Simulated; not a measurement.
# Cs2KF6P, a composed functional: a self-consistent calculation at fixed positions

Program: an electronic-structure code (development build), plane waves with its own PAW datasets. The cell is a known structure type with other elements put in, then strained and with its atoms displaced. It was generated, and needn't be a real material.

## Input

Lengths are in Å, energies in eV and positions fractional. Keys for the starting density, mixing and convergence are left out.

```yaml
crystal:
  lattice:
    - [0.006344, 4.191288, 4.359473]
    - [4.609089, -0.201208, 4.567025]
    - [4.471413, 4.261164, -0.063532]
  atoms:
    - { symbol: Cs, position: [0.259654, 0.242386, 0.236567] }
    - { symbol: Cs, position: [0.750015, 0.745102, 0.75425] }
    - { symbol: K, position: [0.50506, 0.487151, 0.515672] }
    - { symbol: F, position: [0.796454, 0.224825, 0.202975] }
    - { symbol: F, position: [0.186645, 0.794585, 0.236622] }
    - { symbol: F, position: [0.233177, 0.770165, 0.762354] }
    - { symbol: F, position: [0.802462, 0.202068, 0.776835] }
    - { symbol: F, position: [0.21438, 0.222351, 0.794747] }
    - { symbol: F, position: [0.791442, 0.774024, 0.213472] }
    - { symbol: P, position: [0.996262, 0.009112, 0.00646] }
kpoints:
  mp_grid: { grid: [4, 4, 4], shift: [0.5, 0.0, 0.5] }
magnetization:
  spin_polarized: false
scf:
  occupations: { method: fermi_dirac }
  lower_state_search: "off"
hamiltonian:
  pseudopotentials: { kind: paw }
  xc: { exchange: { rpw86: 0.84, rpbe: 0.16 }, correlation: pbe }
basis:
  ecutwfc: 420
```

## Result

- Free energy: -18651.5340 eV per cell, -1865.1534 eV per atom (its zero depends on the PAW datasets)
- Energy extrapolated to zero smearing: -18651.5340 eV per cell
- Valence electrons: 74
- k-points at the start of the run: 32
- Spin: not polarised

Electrons near each atom are the smooth valence density's integral over a sphere (radii in Å: Cs 1.40, K 1.40, F 0.96, P 1.39). The spheres may overlap, only waves up to 11 Å⁻¹ are summed, and the values aren't ionic charges.

| Atom | Electrons |
|---|---|
| Cs 1 | 6.70 |
| Cs 2 | 6.70 |
| K 3 | 7.95 |
| F 4 | 6.72 |
| F 5 | 6.74 |
| F 6 | 6.69 |
| F 7 | 6.75 |
| F 8 | 6.72 |
| F 9 | 6.70 |
| P 10 | 5.30 |

Long-wave Fourier components of the smooth valence density, as its integral over the cell times exp(-iG·r), in electrons:

| h k l | d, Å | Re | Im |
|---|---|---|---|
| 0 1 0 | 5.350 | 4.00 | -0.51 |
| 0 0 1 | 5.138 | 4.15 | 0.80 |
| 1 1 1 | 5.031 | 1.92 | 0.24 |
| 1 0 0 | 5.027 | 6.08 | 0.06 |
| 0 1 1 | 4.534 | 12.2 | -3.15 |
| 1 1 0 | 4.487 | 12.5 | -0.19 |
| 1 0 1 | 4.319 | 13.2 | -1.14 |
| 1 2 1 | 3.239 | 3.49 | 0.39 |
| 0 1 -1 | 3.211 | 4.39 | -0.99 |
| 1 -1 0 | 3.172 | 5.31 | -0.38 |
| 1 0 -1 | 3.142 | 4.16 | 2.88 |
| 1 1 2 | 3.084 | 3.05 | -2.19 |
| 2 1 1 | 3.022 | 4.19 | -0.95 |
| 0 2 1 | 2.781 | -3.17 | -1.28 |

This state isn't known to be the ground state.
